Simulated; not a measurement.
# H2C2B2, r2SCAN: a self-consistent calculation at fixed positions

Program: an electronic-structure code (development build), plane waves with its own PAW datasets. The cell is a known structure type with other elements put in, then strained and with its atoms displaced. It was generated, and needn't be a real material.

## Input

Lengths are in Å, energies in eV and positions fractional. Keys for the starting density, mixing and convergence are left out.

```yaml
crystal:
  lattice:
    - [2.509464, -0.032192, 0.02315]
    - [1.324643, -5.518707, -0.0012]
    - [-0.02243, -0.0057, -2.481544]
  atoms:
    - { symbol: H, position: [0.914915, 0.175625, 0.760628] }
    - { symbol: H, position: [0.071304, 0.825137, 0.25712] }
    - { symbol: C, position: [0.308563, 0.3966, 0.246808] }
    - { symbol: C, position: [0.675648, 0.604868, 0.758325] }
    - { symbol: B, position: [0.462774, 0.069556, 0.225704] }
    - { symbol: B, position: [0.521712, 0.925291, 0.762066] }
kpoints:
  mp_grid: { grid: [7, 3, 7], shift: [0.5, 0.0, 0.5] }
magnetization:
  spin_polarized: false
scf:
  occupations: { method: fermi_dirac }
  lower_state_search: "off"
hamiltonian:
  pseudopotentials: { kind: paw }
  xc: r2scan
total_charge: 2
basis:
  ecutwfc: 500
```

## Result

- Free energy: -851.4098 eV per cell, -141.9016 eV per atom (its zero depends on the PAW datasets)
- Energy extrapolated to zero smearing: -851.3918 eV per cell
- Valence electrons: 14
- k-points at the start of the run: 74
- Spin: not polarised

Electrons near each atom are the smooth valence density's integral over a sphere (radii in Å: H 0.66, C 1.06, B 1.15). The spheres may overlap, only waves up to 11 Å⁻¹ are summed, and the values aren't ionic charges.

| Atom | Electrons |
|---|---|
| H 1 | 0.44 |
| H 2 | 0.45 |
| C 3 | 3.02 |
| C 4 | 3.04 |
| B 5 | 3.36 |
| B 6 | 3.40 |

Long-wave Fourier components of the smooth valence density, as its integral over the cell times exp(-iG·r), in electrons:

| h k l | d, Å | Re | Im |
|---|---|---|---|
| 0 1 0 | 5.501 | -0.23 | 0.09 |
| 0 2 0 | 2.751 | 1.88 | 0.05 |
| 0 0 1 | 2.481 | 0.40 | 0.02 |
| 1 1 0 | 2.459 | -1.97 | -0.14 |
| 1 0 0 | 2.432 | -2.42 | -0.12 |
| 0 1 1 | 2.266 | -1.41 | -0.03 |
| 0 1 -1 | 2.258 | 1.65 | -0.04 |
| 1 2 0 | 2.096 | 0.65 | -0.02 |
| 1 -1 0 | 2.046 | 0.86 | 0.07 |
| 0 2 1 | 1.847 | 1.73 | -0.10 |
| 0 2 -1 | 1.838 | -1.48 | -0.04 |
| 0 3 0 | 1.834 | 0.44 | 0.02 |
| 1 1 -1 | 1.762 | -1.94 | -0.12 |
| 1 0 -1 | 1.754 | 1.49 | 0.12 |

This state isn't known to be the ground state.
